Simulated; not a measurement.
# CuSi3Ru4Y4, LDA: a self-consistent calculation at fixed positions

Program: an electronic-structure code (development build), plane waves with its own PAW datasets. The cell is a crystal's, with a point defect. It was generated, and needn't be a real material.

## Input

Lengths are in Å, energies in eV and positions fractional. Keys for the starting density, mixing and convergence are left out.

```yaml
crystal:
  lattice:
    - [6.902406, 0.010343, -0.055701]
    - [0.006388, 4.259508, -0.012867]
    - [-0.06157, -0.02303, 7.713404]
  atoms:
    - { symbol: Cu, position: [0.233732, 0.215045, 0.352158] }
    - { symbol: Si, position: [0.257648, 0.795959, 0.914396] }
    - { symbol: Si, position: [0.755605, 0.233245, 0.119377] }
    - { symbol: Si, position: [0.781995, 0.8414, 0.64507] }
    - { symbol: Ru, position: [0.152627, 0.347578, 0.056393] }
    - { symbol: Ru, position: [0.321298, 0.735588, 0.553103] }
    - { symbol: Ru, position: [0.678368, 0.237481, 0.420234] }
    - { symbol: Ru, position: [0.821314, 0.739077, 0.929429] }
    - { symbol: "Y", position: [0.993489, 0.309573, 0.680008] }
    - { symbol: "Y", position: [0.498966, 0.724542, 0.191901] }
    - { symbol: "Y", position: [0.485093, 0.320914, 0.820574] }
    - { symbol: "Y", position: [0.962296, 0.739842, 0.277509] }
kpoints:
  mp_grid: { grid: [3, 4, 3], shift: [0.5, 0.0, 0.0] }
magnetization:
  spin_polarized: false
scf:
  occupations: { method: gaussian, width: 0.0343 }
  lower_state_search: "off"
hamiltonian:
  pseudopotentials: { kind: paw }
  xc: lda
basis:
  ecutwfc: 420
```

## Result

- Free energy: -46399.0604 eV per cell, -3866.5884 eV per atom (its zero depends on the PAW datasets)
- Energy extrapolated to zero smearing: -46399.0566 eV per cell
- Valence electrons: 139
- k-points at the start of the run: 19
- Spin: not polarised

Electrons near each atom are the smooth valence density's integral over a sphere (radii in Å: Cu 1.40, Si 1.40, Ru 1.40, Y 1.40). The spheres may overlap, only waves up to 11 Å⁻¹ are summed, and the values aren't ionic charges.

| Atom | Electrons |
|---|---|
| Cu 1 | 18.65 |
| Si 2 | 3.54 |
| Si 3 | 3.63 |
| Si 4 | 3.67 |
| Ru 5 | 15.29 |
| Ru 6 | 14.89 |
| Ru 7 | 15.12 |
| Ru 8 | 15.28 |
| Y 9 | 9.11 |
| Y 10 | 9.08 |
| Y 11 | 9.01 |
| Y 12 | 9.08 |

Long-wave Fourier components of the smooth valence density, as its integral over the cell times exp(-iG·r), in electrons:

| h k l | d, Å | Re | Im |
|---|---|---|---|
| 0 0 1 | 7.713 | -5.52 | -14.6 |
| 1 0 0 | 6.902 | 4.21 | -11.9 |
| 1 0 -1 | 5.185 | 19.8 | 9.50 |
| 1 0 1 | 5.103 | 0.60 | 8.42 |
| 0 1 0 | 4.259 | -10.0 | -11.0 |
| 0 0 2 | 3.856 | 7.75 | 15.2 |
| 0 1 -1 | 3.738 | 0.27 | 14.7 |
| 0 1 1 | 3.719 | -19.0 | 6.54 |
| 1 1 0 | 3.630 | -15.0 | 1.51 |
| 1 -1 0 | 3.620 | 10.1 | 5.83 |
| 2 0 0 | 3.451 | -20.1 | 0.59 |
| 1 0 -2 | 3.390 | 8.26 | 2.88 |
| 1 0 2 | 3.344 | -8.59 | -4.30 |
| 1 1 -1 | 3.301 | -20.2 | -3.65 |

This state isn't known to be the ground state.
